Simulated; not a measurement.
# O2Cl2Cr2, r2SCAN +U: a self-consistent calculation at fixed positions

Program: an electronic-structure code (development build), plane waves with its own PAW datasets. The cell is a known structure type with other elements put in, at an estimated volume. It was generated, and needn't be a real material.

## Input

Lengths are in Å, energies in eV and positions fractional. Keys for the starting density, mixing and convergence are left out.

```yaml
crystal:
  lattice:
    - [3.772447, 0.0, 0.0]
    - [0.0, 3.348968, 0.0]
    - [0.0, 0.0, 8.016201]
  symmetry: { detect: false, time_reversal: true }
  atoms:
    - { symbol: O, position: [0.75, 0.75, 0.9446] }
    - { symbol: O, position: [0.25, 0.25, 0.0554] }
    - { symbol: Cl, position: [0.25, 0.25, 0.66804] }
    - { symbol: Cl, position: [0.75, 0.75, 0.33196] }
    - { symbol: Cr, position: [0.25, 0.75, 0.88068], spin: 3.0 }
    - { symbol: Cr, position: [0.75, 0.25, 0.11932], spin: 3.0 }
kpoints:
  mp_grid: { grid: [5, 5, 3], shift: [0.5, 0.5, 0.0] }
magnetization:
  spin_polarized: true
scf:
  occupations: { method: fermi_dirac, width: 0.0741 }
  lower_state_search: standard
hamiltonian:
  pseudopotentials: { kind: paw }
  xc: r2scan
  hubbard:
    projectors: all-electron-ortho-atomic
    sites: [{ species: Cr, l: d, u: 3.26, j: 0.58 }]
    double_counting: amf
total_charge: 1
basis:
  ecutwfc: 500
```

## Result

- Free energy: -10082.8782 eV per cell, -1680.4797 eV per atom (its zero depends on the PAW datasets)
- Energy extrapolated to zero smearing: -10082.8523 eV per cell
- Valence electrons: 53
- k-points at the start of the run: 38
- Spin: collinear
- Total spin moment of the cell: about 0.0 μB

Electrons near each atom are the smooth valence density's integral over a sphere (radii in Å: O 0.95, Cl 1.28, Cr 1.40). The spheres may overlap, only waves up to 11 Å⁻¹ are summed, and the values aren't ionic charges. The spin moments are the program's own, from other spheres that don't overlap.

| Atom | Electrons | Spin moment, μB |
|---|---|---|
| O 1 | 5.69 | 0.05 |
| O 2 | 5.69 | -0.05 |
| Cl 3 | 6.08 | 0.08 |
| Cl 4 | 6.08 | -0.08 |
| Cr 5 | 13.31 | -2.03 |
| Cr 6 | 13.31 | 2.03 |

Long-wave Fourier components of the smooth valence density, as its integral over the cell times exp(-iG·r), in electrons:

| h k l | d, Å | Re | Im |
|---|---|---|---|
| 0 0 1 | 8.016 | 23.5 | 0.00 |
| 0 0 2 | 4.008 | 4.47 | 0.00 |
| 1 0 1 | 3.413 | 17.2 | 0.00 |
| 1 0 -1 | 3.413 | -17.2 | 0.00 |
| 0 1 1 | 3.090 | -9.53 | 0.00 |
| 0 1 -1 | 3.090 | 9.53 | 0.00 |
| 1 0 2 | 2.747 | 6.88 | 0.00 |
| 1 0 -2 | 2.747 | -6.88 | 0.00 |
| 0 0 3 | 2.672 | -0.84 | 0.00 |
| 0 1 2 | 2.570 | -26.0 | 0.00 |
| 0 1 -2 | 2.570 | 26.0 | 0.00 |
| 1 1 0 | 2.505 | 3.32 | 0.00 |
| 1 -1 0 | 2.505 | -3.32 | 0.00 |
| 1 1 1 | 2.390 | 6.56 | 0.00 |

This state isn't known to be the ground state.
